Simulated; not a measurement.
# H4As2, Hartree-Fock: a self-consistent calculation at fixed positions

Program: an electronic-structure code (development build), plane waves with its own PAW datasets. The cell is a known structure type with other elements put in, then strained and with its atoms displaced. It was generated, and needn't be a real material.

## Input

Lengths are in Å, energies in eV and positions fractional. Keys for the starting density, mixing and convergence are left out.

```yaml
crystal:
  lattice:
    - [-0.029941, 3.587905, -0.00815]
    - [3.497162, -0.029941, -0.010332]
    - [1.751093, 1.792772, -6.18539]
  atoms:
    - { symbol: H, position: [0.503703, 0.068345, 0.01246] }
    - { symbol: H, position: [0.973539, 0.435495, 0.03823] }
    - { symbol: H, position: [0.300317, 0.356071, 0.33941] }
    - { symbol: H, position: [0.634079, 0.648401, 0.690565] }
    - { symbol: As, position: [0.091813, 0.048159, 0.739186] }
    - { symbol: As, position: [0.875252, 0.885975, 0.289359] }
kpoints:
  mp_grid: { grid: [3, 3, 2], shift: [0, 0, 0] }
magnetization:
  spin_polarized: false
scf:
  occupations: { method: fermi_dirac }
hamiltonian:
  pseudopotentials: { kind: paw }
  xc: hf
basis:
  ecutwfc: 420
```

## Result

The hybrid ran on the mesh above. Its free energy and density were then corrected to a 5×5×3 mesh, by adding the change that a PBE run showed between the two meshes.

- Free energy: -9683.8242 eV per cell, -1613.9707 eV per atom (its zero depends on the PAW datasets)
- Valence electrons: 34
- k-points at the start of the run: 10
- Spin: not polarised

Electrons near each atom are the smooth valence density's integral over a sphere (radii in Å: H 0.66, As 1.40). The spheres may overlap, only waves up to 11 Å⁻¹ are summed, and the values aren't ionic charges.

| Atom | Electrons |
|---|---|
| H 1 | 0.49 |
| H 2 | 0.51 |
| H 3 | 0.51 |
| H 4 | 0.50 |
| As 5 | 13.27 |
| As 6 | 13.29 |

Long-wave Fourier components of the smooth valence density, as its integral over the cell times exp(-iG·r), in electrons:

| h k l | d, Å | Re | Im |
|---|---|---|---|
| 0 0 1 | 6.176 | -3.11 | 0.15 |
| 1 0 1 | 3.449 | 9.81 | 0.11 |
| 1 0 0 | 3.441 | 15.7 | 1.67 |
| 0 1 1 | 3.370 | 6.49 | 0.47 |
| 0 1 0 | 3.359 | 17.1 | 3.24 |
| 0 0 2 | 3.088 | -18.2 | 3.11 |
| 1 0 2 | 2.711 | -16.0 | 1.23 |
| 1 0 -1 | 2.699 | -12.3 | -2.02 |
| 0 1 2 | 2.673 | -16.8 | -0.98 |
| 0 1 -1 | 2.658 | -9.44 | -3.73 |
| 1 -1 0 | 2.526 | 17.1 | -1.50 |
| 1 1 1 | 2.483 | 14.5 | 3.35 |
| 1 -1 -1 | 2.338 | -6.79 | -0.32 |
| 1 -1 1 | 2.337 | -1.04 | -0.01 |

This state isn't known to be the ground state.
